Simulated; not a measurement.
# Hf2F4, r2SCAN: a self-consistent calculation at fixed positions

Program: an electronic-structure code (development build), plane waves with its own PAW datasets. The cell is a known structure type with other elements put in, at an estimated volume. It was generated, and needn't be a real material.

## Input

Lengths are in Å, energies in eV and positions fractional. Keys for the starting density, mixing and convergence are left out.

```yaml
crystal:
  lattice:
    - [0.0, 3.553585, 3.553585]
    - [3.553585, 0.0, 3.553585]
    - [3.553585, 3.553585, 0.0]
  atoms:
    - { symbol: Hf, position: [0.0, 0.0, 0.0] }
    - { symbol: Hf, position: [0.25, 0.25, 0.25] }
    - { symbol: F, position: [0.625, 0.625, 0.625] }
    - { symbol: F, position: [0.125, 0.625, 0.625] }
    - { symbol: F, position: [0.625, 0.625, 0.125] }
    - { symbol: F, position: [0.625, 0.125, 0.625] }
kpoints:
  mp_grid: { grid: [5, 5, 5], shift: [0.0, 0.0, 0.0] }
magnetization:
  spin_polarized: false
scf:
  occupations: { method: fermi_dirac }
  lower_state_search: "off"
hamiltonian:
  pseudopotentials: { kind: paw }
  xc: r2scan
basis:
  ecutwfc: 500
```

## Result

- Free energy: -34699.3799 eV per cell, -5783.2300 eV per atom (its zero depends on the PAW datasets)
- Energy extrapolated to zero smearing: -34699.2126 eV per cell
- Valence electrons: 80
- k-points at the start of the run: 10
- Spin: not polarised

Electrons near each atom are the smooth valence density's integral over a sphere (radii in Å: Hf 1.40, F 0.96). The spheres may overlap, only waves up to 11 Å⁻¹ are summed, and the values aren't ionic charges.

| Atom | Electrons |
|---|---|
| Hf 1 | 23.56 |
| Hf 2 | 23.56 |
| F 3 | 6.60 |
| F 4 | 6.60 |
| F 5 | 6.60 |
| F 6 | 6.60 |

Long-wave Fourier components of the smooth valence density, as its integral over the cell times exp(-iG·r), in electrons:

| h k l | d, Å | Re | Im |
|---|---|---|---|
| 0 0 1 | 4.103 | 11.4 | -11.4 |
| 0 1 0 | 4.103 | 11.4 | -11.4 |
| 1 0 0 | 4.103 | 11.4 | -11.4 |
| 1 1 1 | 4.103 | 11.4 | 11.4 |
| 0 1 -1 | 2.513 | 30.6 | 0.00 |
| 1 0 -1 | 2.513 | 30.6 | 0.00 |
| 1 1 2 | 2.513 | 30.6 | 0.00 |
| 1 2 1 | 2.513 | 30.6 | 0.00 |
| 1 -1 0 | 2.513 | 30.6 | 0.00 |
| 2 1 1 | 2.513 | 30.6 | 0.00 |
| 0 1 2 | 2.143 | 19.1 | 19.1 |
| 0 2 1 | 2.143 | 19.1 | 19.1 |
| 1 0 2 | 2.143 | 19.1 | 19.1 |
| 1 1 -1 | 2.143 | 19.1 | -19.1 |

This state isn't known to be the ground state.
